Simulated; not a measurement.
# S4FeZn2, r2SCAN: a self-consistent calculation at fixed positions

Program: an electronic-structure code (development build), plane waves with its own PAW datasets. The cell is a known structure type with other elements put in, at an estimated volume. It was generated, and needn't be a real material.

## Input

Lengths are in Å, energies in eV and positions fractional. Keys for the starting density, mixing and convergence are left out.

```yaml
crystal:
  lattice:
    - [3.60251713, 0.0, 0.0]
    - [-1.80125807, 3.11987321, 0.0]
    - [-1.80125807, 1.0399574, 11.55924169]
  atoms:
    - { symbol: S, position: [0.459, 0.541, 0.377] }
    - { symbol: S, position: [0.294, 0.706, 0.882] }
    - { symbol: S, position: [0.872, 0.128, 0.616] }
    - { symbol: S, position: [0.04, 0.96, 0.12] }
    - { symbol: Fe, position: [0.396, 0.604, 0.188] }
    - { symbol: Zn, position: [0.166, 0.834, 0.498] }
    - { symbol: Zn, position: [0.937, 0.063, 0.811] }
kpoints:
  mp_grid: { grid: [6, 6, 2], shift: [0.0, 0.0, 0.0] }
magnetization:
  spin_polarized: true
scf:
  occupations: { method: fermi_dirac }
hamiltonian:
  pseudopotentials: { kind: paw }
  xc: r2scan
basis:
  ecutwfc: 500
```

## Result

- Free energy: -14763.5549 eV per cell, -2109.0793 eV per atom (its zero depends on the PAW datasets)
- Energy extrapolated to zero smearing: -14763.4895 eV per cell
- Valence electrons: 64
- k-points at the start of the run: 26
- Spin: collinear
- Total spin moment of the cell: about 3.9 μB

Electrons near each atom are the smooth valence density's integral over a sphere (radii in Å: S 1.32, Fe 1.40, Zn 1.40). The spheres may overlap, only waves up to 11 Å⁻¹ are summed, and the values aren't ionic charges. The spin moments are the program's own, from other spheres that don't overlap.

| Atom | Electrons | Spin moment, μB |
|---|---|---|
| S 1 | 5.41 | 0.08 |
| S 2 | 5.45 | -0.01 |
| S 3 | 5.35 | -0.07 |
| S 4 | 5.52 | 0.17 |
| Fe 5 | 15.80 | 3.27 |
| Zn 6 | 11.28 | 0.01 |
| Zn 7 | 11.79 | 0.00 |

Long-wave Fourier components of the smooth valence density, as its integral over the cell times exp(-iG·r), in electrons:

| h k l | d, Å | Re | Im |
|---|---|---|---|
| 0 0 1 | 11.559 | -1.35 | -3.92 |
| 0 0 2 | 5.780 | -5.81 | -2.29 |
| 0 0 3 | 3.853 | -29.6 | 1.24 |
| 1 0 0 | 3.107 | 4.27 | -13.2 |
| 1 -1 -1 | 3.107 | 4.27 | 13.2 |
| 0 1 0 | 3.107 | 4.27 | 13.2 |
| 1 0 -1 | 3.071 | 7.08 | -13.9 |
| 0 1 1 | 3.071 | 7.08 | 13.9 |
| 1 -1 0 | 3.071 | 7.08 | 13.9 |
| 1 0 1 | 2.936 | -12.7 | 18.6 |
| 0 1 -1 | 2.936 | -12.7 | -18.6 |
| 1 -1 -2 | 2.936 | -12.7 | -18.6 |
| 0 0 4 | 2.890 | -0.99 | 2.88 |
| 1 0 -2 | 2.845 | 7.74 | -9.12 |

This state isn't known to be the ground state.
